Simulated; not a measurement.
# Mg4Pd4Eu4, PBE: a self-consistent calculation at fixed positions

Program: an electronic-structure code (development build), plane waves with its own PAW datasets. The cell is strained, with displaced atoms. It was generated, and needn't be a real material.

## Input

Lengths are in Å, energies in eV and positions fractional. Keys for the starting density, mixing and convergence are left out.

```yaml
crystal:
  lattice:
    - [7.362061, -0.00105, -0.00148]
    - [-0.000614, 4.342447, -0.00863]
    - [-0.001701, -0.016981, 8.522268]
  atoms:
    - { symbol: Mg, position: [0.135598, 0.246637, 0.070014] }
    - { symbol: Mg, position: [0.356815, 0.733022, 0.556506] }
    - { symbol: Mg, position: [0.643188, 0.229726, 0.440547] }
    - { symbol: Mg, position: [0.85783, 0.785876, 0.935454] }
    - { symbol: Pd, position: [0.27147, 0.23331, 0.3785] }
    - { symbol: Pd, position: [0.235815, 0.731858, 0.876909] }
    - { symbol: Pd, position: [0.769583, 0.260239, 0.128544] }
    - { symbol: Pd, position: [0.734595, 0.767521, 0.62361] }
    - { symbol: Eu, position: [0.026427, 0.252782, 0.658835] }
    - { symbol: Eu, position: [0.465482, 0.725505, 0.164754] }
    - { symbol: Eu, position: [0.522684, 0.26027, 0.817076] }
    - { symbol: Eu, position: [0.96487, 0.755444, 0.339549] }
kpoints:
  mp_grid: { grid: [3, 4, 2], shift: [0.5, 0.0, 0.0] }
magnetization:
  spin_polarized: false
scf:
  occupations: { method: fermi_dirac }
  lower_state_search: "off"
hamiltonian:
  pseudopotentials: { kind: paw }
  xc: pbe
basis:
  ecutwfc: 420
```

## Result

- Free energy: -70633.4394 eV per cell, -5886.1199 eV per atom (its zero depends on the PAW datasets)
- Energy extrapolated to zero smearing: -70631.6921 eV per cell
- Valence electrons: 180
- k-points at the start of the run: 14
- Spin: not polarised

Electrons near each atom are the smooth valence density's integral over a sphere (radii in Å: Mg 1.40, Pd 1.40, Eu 1.40). The spheres may overlap, only waves up to 11 Å⁻¹ are summed, and the values aren't ionic charges.

| Atom | Electrons |
|---|---|
| Mg 1 | 9.03 |
| Mg 2 | 9.06 |
| Mg 3 | 9.08 |
| Mg 4 | 9.01 |
| Pd 5 | 17.31 |
| Pd 6 | 17.28 |
| Pd 7 | 17.28 |
| Pd 8 | 17.33 |
| Eu 9 | 14.76 |
| Eu 10 | 14.73 |
| Eu 11 | 14.74 |
| Eu 12 | 14.76 |

Long-wave Fourier components of the smooth valence density, as its integral over the cell times exp(-iG·r), in electrons:

| h k l | d, Å | Re | Im |
|---|---|---|---|
| 0 0 1 | 8.522 | -3.36 | 0.02 |
| 1 0 0 | 7.362 | 0.00 | -0.04 |
| 1 0 -1 | 5.572 | -1.85 | -0.02 |
| 1 0 1 | 5.570 | -1.84 | -2.14 |
| 0 1 0 | 4.342 | 0.20 | -0.40 |
| 0 0 2 | 4.261 | -0.94 | -1.88 |
| 0 1 -1 | 3.875 | 6.85 | 1.60 |
| 0 1 1 | 3.863 | -14.0 | 1.43 |
| 1 -1 0 | 3.741 | 3.05 | 4.03 |
| 1 1 0 | 3.740 | 3.24 | 3.63 |
| 1 0 -2 | 3.689 | -26.5 | -0.80 |
| 1 0 2 | 3.687 | 31.8 | -1.55 |
| 2 0 0 | 3.681 | -16.7 | 4.52 |
| 1 -1 1 | 3.429 | -18.8 | 2.03 |

This state isn't known to be the ground state.
